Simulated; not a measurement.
# Y8, a composed functional: a self-consistent calculation at fixed positions

Program: an electronic-structure code (development build), plane waves with its own PAW datasets. The cell is strained, with displaced atoms. It was generated, and needn't be a real material.

## Input

Lengths are in Å, energies in eV and positions fractional. Keys for the starting density, mixing and convergence are left out.

```yaml
crystal:
  lattice:
    - [-0.09054, 5.058582, 4.751217]
    - [7.454811, -0.082835, 2.322632]
    - [5.053129, 0.053272, -4.895029]
  atoms:
    - { symbol: "Y", position: [0.98716, 0.998761, 0.038335] }
    - { symbol: "Y", position: [0.436638, 0.018065, 0.982848] }
    - { symbol: "Y", position: [0.973321, 0.012371, 0.477399] }
    - { symbol: "Y", position: [0.002197, 0.51109, 0.249766] }
    - { symbol: "Y", position: [0.539821, 0.993999, 0.538556] }
    - { symbol: "Y", position: [0.512643, 0.503702, 0.218192] }
    - { symbol: "Y", position: [0.048208, 0.469069, 0.813566] }
    - { symbol: "Y", position: [0.494757, 0.492124, 0.759129] }
kpoints:
  mp_grid: { grid: [4, 3, 4], shift: [0.0, 0.0, 0.5] }
magnetization:
  spin_polarized: false
scf:
  occupations: { method: cold, width: 0.0263 }
  lower_state_search: "off"
hamiltonian:
  pseudopotentials: { kind: paw }
  xc: { exchange: r2scan, correlation: pbesol }
basis:
  ecutwfc: 500
```

## Result

- Free energy: -30930.2039 eV per cell, -3866.2755 eV per atom (its zero depends on the PAW datasets)
- Energy extrapolated to zero smearing: -30930.2037 eV per cell
- Valence electrons: 88
- k-points at the start of the run: 24
- Spin: not polarised

Electrons near each atom are the smooth valence density's integral over a sphere (radii in Å: Y 1.40). The spheres may overlap, only waves up to 11 Å⁻¹ are summed, and the values aren't ionic charges.

| Atom | Electrons |
|---|---|
| Y 1 | 8.90 |
| Y 2 | 8.88 |
| Y 3 | 8.90 |
| Y 4 | 8.89 |
| Y 5 | 8.87 |
| Y 6 | 8.90 |
| Y 7 | 8.91 |
| Y 8 | 8.90 |

Long-wave Fourier components of the smooth valence density, as its integral over the cell times exp(-iG·r), in electrons:

| h k l | d, Å | Re | Im |
|---|---|---|---|
| 0 1 1 | 6.058 | -2.92 | -0.87 |
| 1 0 -1 | 5.869 | -2.36 | 0.33 |
| 0 1 0 | 5.785 | 0.09 | -2.63 |
| 1 1 0 | 5.620 | 0.47 | 2.47 |
| 1 0 0 | 5.138 | 0.41 | -1.35 |
| 1 -1 -1 | 4.654 | 3.76 | -2.07 |
| 0 0 1 | 4.651 | 5.05 | -0.72 |
| 0 2 1 | 3.834 | -0.19 | -0.97 |
| 1 1 -1 | 3.736 | 0.24 | 0.98 |
| 1 -1 -2 | 3.515 | -0.16 | 4.16 |
| 1 1 1 | 3.448 | -2.12 | -6.39 |
| 1 2 0 | 3.426 | 0.15 | 0.21 |
| 2 0 -1 | 3.378 | 0.16 | 6.07 |
| 1 2 1 | 3.356 | 0.61 | -5.82 |

This state isn't known to be the ground state.
